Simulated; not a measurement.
# SnPd2Tb, PBE: a self-consistent calculation at fixed positions

Program: an electronic-structure code (development build), plane waves with its own PAW datasets. The cell is strained, with displaced atoms. It was generated, and needn't be a real material.

## Input

Lengths are in Å, energies in eV and positions fractional. Keys for the starting density, mixing and convergence are left out.

```yaml
crystal:
  lattice:
    - [0.023867, 3.410821, 3.403442]
    - [3.421684, -0.00182, 3.429129]
    - [3.410342, 3.425165, 0.009523]
  atoms:
    - { symbol: Sn, position: [0.993994, 0.995216, 0.008542] }
    - { symbol: Pd, position: [0.256989, 0.269522, 0.249702] }
    - { symbol: Pd, position: [0.736012, 0.73944, 0.741761] }
    - { symbol: Tb, position: [0.483118, 0.488846, 0.499397] }
kpoints:
  mp_grid: { grid: [5, 5, 5], shift: [0.5, 0.5, 0.5] }
magnetization:
  spin_polarized: false
scf:
  occupations: { method: fermi_dirac }
  lower_state_search: "off"
hamiltonian:
  pseudopotentials: { kind: paw }
  xc: pbe
basis:
  ecutwfc: 420
```

## Result

- Free energy: -29911.6282 eV per cell, -7477.9070 eV per atom (its zero depends on the PAW datasets)
- Energy extrapolated to zero smearing: -29911.1903 eV per cell
- Valence electrons: 69
- k-points at the start of the run: 63
- Spin: not polarised

Electrons near each atom are the smooth valence density's integral over a sphere (radii in Å: Sn 1.40, Pd 1.40, Tb 1.40). The spheres may overlap, only waves up to 11 Å⁻¹ are summed, and the values aren't ionic charges.

| Atom | Electrons |
|---|---|
| Sn 1 | 12.27 |
| Pd 2 | 17.29 |
| Pd 3 | 17.27 |
| Tb 4 | 16.97 |

Long-wave Fourier components of the smooth valence density, as its integral over the cell times exp(-iG·r), in electrons:

| h k l | d, Å | Re | Im |
|---|---|---|---|
| 0 1 0 | 3.954 | -6.55 | -0.60 |
| 1 1 1 | 3.951 | 1.42 | -2.25 |
| 0 0 1 | 3.937 | -4.65 | -0.60 |
| 1 0 0 | 3.915 | -5.69 | -1.13 |
| 1 0 1 | 3.419 | -3.78 | 0.01 |
| 1 1 0 | 3.411 | -3.72 | 3.02 |
| 0 1 1 | 3.404 | -3.68 | 0.77 |
| 1 2 1 | 2.422 | 34.1 | 2.52 |
| 0 1 -1 | 2.421 | 35.1 | 0.14 |
| 1 1 2 | 2.417 | 34.5 | 2.37 |
| 2 1 1 | 2.409 | 34.0 | 3.81 |
| 1 -1 0 | 2.408 | 34.9 | 1.34 |
| 1 0 -1 | 2.397 | 34.7 | 1.47 |
| 1 2 0 | 2.065 | 1.52 | -1.57 |

This state isn't known to be the ground state.
